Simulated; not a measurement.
# NiCa7F16, PBE: a self-consistent calculation at fixed positions

Program: an electronic-structure code (development build), plane waves with its own PAW datasets. The cell is a crystal's, with a point defect. It was generated, and needn't be a real material.

## Input

Lengths are in Å, energies in eV and positions fractional. Keys for the starting density, mixing and convergence are left out.

```yaml
crystal:
  lattice:
    - [0.0, 5.49110055, 5.49110055]
    - [5.49110055, 0.0, 5.49110055]
    - [5.49110055, 5.49110055, 0.0]
  atoms:
    - { symbol: Ni, position: [0.0, 0.0, 0.0], spin: 2.0 }
    - { symbol: Ca, position: [0.0, 0.0, 0.5] }
    - { symbol: Ca, position: [0.0, 0.5, 0.0] }
    - { symbol: Ca, position: [0.0, 0.5, 0.5] }
    - { symbol: Ca, position: [0.5, 0.0, 0.0] }
    - { symbol: Ca, position: [0.5, 0.0, 0.5] }
    - { symbol: Ca, position: [0.5, 0.5, 0.0] }
    - { symbol: Ca, position: [0.5, 0.5, 0.5] }
    - { symbol: F, position: [0.128394517, 0.128394517, 0.128394517] }
    - { symbol: F, position: [0.128394517, 0.128394517, 0.61481645] }
    - { symbol: F, position: [0.128394517, 0.61481645, 0.128394517] }
    - { symbol: F, position: [0.125, 0.625, 0.625] }
    - { symbol: F, position: [0.61481645, 0.128394517, 0.128394517] }
    - { symbol: F, position: [0.625, 0.125, 0.625] }
    - { symbol: F, position: [0.625, 0.625, 0.125] }
    - { symbol: F, position: [0.625, 0.625, 0.625] }
    - { symbol: F, position: [0.375, 0.375, 0.375] }
    - { symbol: F, position: [0.375, 0.375, 0.875] }
    - { symbol: F, position: [0.375, 0.875, 0.375] }
    - { symbol: F, position: [0.38518355, 0.871605483, 0.871605483] }
    - { symbol: F, position: [0.875, 0.375, 0.375] }
    - { symbol: F, position: [0.871605483, 0.38518355, 0.871605483] }
    - { symbol: F, position: [0.871605483, 0.871605483, 0.38518355] }
    - { symbol: F, position: [0.871605483, 0.871605483, 0.871605483] }
kpoints:
  mp_grid: { grid: [3, 3, 3], shift: [0.0, 0.0, 0.0] }
magnetization:
  spin_polarized: true
scf:
  occupations: { method: fermi_dirac }
hamiltonian:
  pseudopotentials: { kind: paw }
  xc: pbe
basis:
  ecutwfc: 420
```

## Result

- Free energy: -31532.6889 eV per cell, -1313.8620 eV per atom (its zero depends on the PAW datasets)
- Energy extrapolated to zero smearing: -31532.6734 eV per cell
- Valence electrons: 200
- k-points at the start of the run: 14 (the crystal's symmetry wasn't imposed)
- Spin: collinear
- Total spin moment of the cell: about 2.0 μB

Electrons near each atom are the smooth valence density's integral over a sphere (radii in Å: Ni 1.38, Ca 1.40, F 0.96). The spheres may overlap, only waves up to 11 Å⁻¹ are summed, and the values aren't ionic charges. The spin moments are the program's own, from other spheres that don't overlap.

| Atom | Electrons | Spin moment, μB |
|---|---|---|
| Ni 1 | 16.45 | 1.73 |
| Ca 2 | 8.51 | 0.00 |
| Ca 3 | 8.51 | 0.00 |
| Ca 4 | 8.51 | 0.00 |
| Ca 5 | 8.51 | 0.00 |
| Ca 6 | 8.51 | 0.00 |
| Ca 7 | 8.51 | 0.00 |
| Ca 8 | 8.51 | 0.00 |
| F 9 | 6.70 | 0.04 |
| F 10 | 6.70 | 0.04 |
| F 11 | 6.71 | 0.00 |
| F 12 | 6.74 | 0.00 |
| F 13 | 6.70 | 0.04 |
| F 14 | 6.74 | 0.00 |
| F 15 | 6.74 | 0.00 |
| F 16 | 6.74 | 0.00 |
| F 17 | 6.74 | 0.00 |
| F 18 | 6.74 | 0.00 |
| F 19 | 6.74 | 0.00 |
| F 20 | 6.70 | 0.04 |
| F 21 | 6.74 | 0.00 |
| F 22 | 6.71 | 0.00 |
| F 23 | 6.70 | 0.04 |
| F 24 | 6.70 | 0.04 |

Long-wave Fourier components of the smooth valence density, as its integral over the cell times exp(-iG·r), in electrons:

| h k l | d, Å | Re | Im |
|---|---|---|---|
| 0 0 1 | 6.341 | 6.84 | 0.00 |
| 0 1 0 | 6.341 | 6.79 | 0.00 |
| 1 0 0 | 6.341 | 6.84 | 0.00 |
| 1 1 1 | 6.341 | 6.84 | 0.00 |
| 0 1 1 | 5.491 | 5.81 | 0.00 |
| 1 0 1 | 5.491 | 5.81 | 0.00 |
| 1 1 0 | 5.491 | 5.81 | 0.00 |
| 0 1 -1 | 3.883 | 7.99 | 0.00 |
| 1 0 -1 | 3.883 | 8.05 | 0.00 |
| 1 1 2 | 3.883 | 8.05 | 0.00 |
| 1 2 1 | 3.883 | 7.99 | 0.00 |
| 1 -1 0 | 3.883 | 7.99 | 0.00 |
| 2 1 1 | 3.883 | 8.05 | 0.00 |
| 1 1 -1 | 3.311 | 7.58 | 0.00 |

This state isn't known to be the ground state.
